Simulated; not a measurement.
# S2CuSc, r2SCAN: a self-consistent calculation at fixed positions

Program: an electronic-structure code (development build), plane waves with its own PAW datasets. The cell matches entry 1527295 of the Crystallography Open Database, at 1.015 times its volume per atom.

## Input

Lengths are in Å, energies in eV and positions fractional. Keys for the starting density, mixing and convergence are left out.

```yaml
crystal:
  lattice:
    - [1.87579, 3.24896, 0.0]
    - [-1.87579, 3.24896, 0.0]
    - [0.0, 0.0, 6.127857]
  atoms:
    - { symbol: S, position: [0.3333, 0.3334, 0.776] }
    - { symbol: S, position: [0.6667, 0.6666, 0.2542] }
    - { symbol: Cu, position: [0.3333, 0.3334, 0.4126] }
    - { symbol: Sc, position: [0.0, 0.0, 0.0] }
kpoints:
  mp_grid: { grid: [6, 6, 3], shift: [0.0, 0.0, 0.0] }
magnetization:
  spin_polarized: false
scf:
  occupations: { method: fermi_dirac }
  lower_state_search: "off"
hamiltonian:
  pseudopotentials: { kind: paw }
  xc: r2scan
basis:
  ecutwfc: 500
```

## Result

- Free energy: -10589.4162 eV per cell, -2647.3540 eV per atom (its zero depends on the PAW datasets)
- Energy extrapolated to zero smearing: -10589.4159 eV per cell
- Valence electrons: 42
- k-points at the start of the run: 34
- Spin: not polarised

Electrons near each atom are the smooth valence density's integral over a sphere (radii in Å: S 1.32, Cu 1.40, Sc 1.40). The spheres may overlap, only waves up to 11 Å⁻¹ are summed, and the values aren't ionic charges.

| Atom | Electrons |
|---|---|
| S 1 | 5.50 |
| S 2 | 5.52 |
| Cu 3 | 18.70 |
| Sc 4 | 9.48 |

Long-wave Fourier components of the smooth valence density, as its integral over the cell times exp(-iG·r), in electrons:

| h k l | d, Å | Re | Im |
|---|---|---|---|
| 0 0 1 | 6.128 | -5.14 | -9.19 |
| 0 1 0 | 3.249 | -3.93 | -13.0 |
| 1 1 0 | 3.249 | -3.92 | 13.0 |
| 1 0 0 | 3.249 | -3.92 | -13.0 |
| 0 0 2 | 3.064 | 7.73 | 14.1 |
| 0 1 1 | 2.870 | 9.66 | 13.9 |
| 0 1 -1 | 2.870 | 14.2 | 6.39 |
| 1 0 1 | 2.870 | 9.65 | 13.9 |
| 1 0 -1 | 2.870 | 14.2 | 6.40 |
| 1 1 1 | 2.870 | 14.2 | -6.40 |
| 1 1 -1 | 2.870 | 9.65 | -13.9 |
| 0 1 2 | 2.229 | 13.0 | -10.7 |
| 0 1 -2 | 2.229 | -6.87 | 0.81 |
| 1 1 2 | 2.229 | -6.87 | -0.80 |

This state isn't known to be the ground state.
